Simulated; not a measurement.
# Rb4Si2As4, a composed functional: a self-consistent calculation at fixed positions

Program: an electronic-structure code (development build), plane waves with its own PAW datasets. The cell is a known structure type with other elements put in, then strained and with its atoms displaced. It was generated, and needn't be a real material.

## Input

Lengths are in Å, energies in eV and positions fractional. Keys for the starting density, mixing and convergence are left out.

```yaml
crystal:
  lattice:
    - [0.018432, 0.030532, 6.387165]
    - [7.306896, -3.824529, 3.196286]
    - [7.283552, 3.81517, -3.154872]
  atoms:
    - { symbol: Rb, position: [0.3359, 0.005448, 0.695847] }
    - { symbol: Rb, position: [0.659098, 0.998921, 0.301443] }
    - { symbol: Rb, position: [0.166267, 0.677027, 0.027236] }
    - { symbol: Rb, position: [0.842897, 0.308787, 0.987213] }
    - { symbol: Si, position: [0.258485, 0.495881, 0.499333] }
    - { symbol: Si, position: [0.741649, 0.500948, 0.511101] }
    - { symbol: As, position: [0.324709, 0.749903, 0.425752] }
    - { symbol: As, position: [0.666671, 0.254355, 0.572154] }
    - { symbol: As, position: [0.136788, 0.455785, 0.72017] }
    - { symbol: As, position: [0.838226, 0.564039, 0.250302] }
kpoints:
  mp_grid: { grid: [4, 3, 3], shift: [0.5, 0.5, 0.5] }
magnetization:
  spin_polarized: false
scf:
  occupations: { method: methfessel_paxton, width: 0.0222 }
  lower_state_search: "off"
hamiltonian:
  pseudopotentials: { kind: paw }
  xc: { exchange: rpbe, correlation: lda }
basis:
  ecutwfc: 420
```

## Result

- Free energy: -34172.1653 eV per cell, -3417.2165 eV per atom (its zero depends on the PAW datasets)
- Energy extrapolated to zero smearing: -34172.1653 eV per cell
- Valence electrons: 104
- k-points at the start of the run: 18
- Spin: not polarised

Electrons near each atom are the smooth valence density's integral over a sphere (radii in Å: Rb 1.40, Si 1.40, As 1.40). The spheres may overlap, only waves up to 11 Å⁻¹ are summed, and the values aren't ionic charges.

| Atom | Electrons |
|---|---|
| Rb 1 | 7.46 |
| Rb 2 | 7.46 |
| Rb 3 | 7.47 |
| Rb 4 | 7.46 |
| Si 5 | 3.58 |
| Si 6 | 3.55 |
| As 7 | 14.25 |
| As 8 | 14.27 |
| As 9 | 14.30 |
| As 10 | 14.12 |

Long-wave Fourier components of the smooth valence density, as its integral over the cell times exp(-iG·r), in electrons:

| h k l | d, Å | Re | Im |
|---|---|---|---|
| 0 1 1 | 7.295 | 22.2 | 0.20 |
| 0 1 0 | 6.793 | -23.9 | 1.13 |
| 0 0 1 | 6.785 | -23.8 | -0.94 |
| 1 1 0 | 5.863 | 2.10 | 0.05 |
| 1 0 -1 | 5.839 | -0.70 | 0.91 |
| 1 0 0 | 4.931 | 2.69 | 0.57 |
| 1 1 -1 | 4.885 | -1.10 | -0.97 |
| 0 2 1 | 4.110 | -11.1 | -0.16 |
| 0 1 2 | 4.105 | -13.2 | 2.84 |
| 1 1 1 | 4.092 | -17.3 | -1.85 |
| 1 -1 -1 | 4.079 | 18.6 | 1.74 |
| 1 2 0 | 4.069 | 16.7 | -1.67 |
| 1 0 -2 | 4.049 | -15.9 | 1.23 |
| 1 2 1 | 3.880 | 3.71 | 0.01 |

This state isn't known to be the ground state.
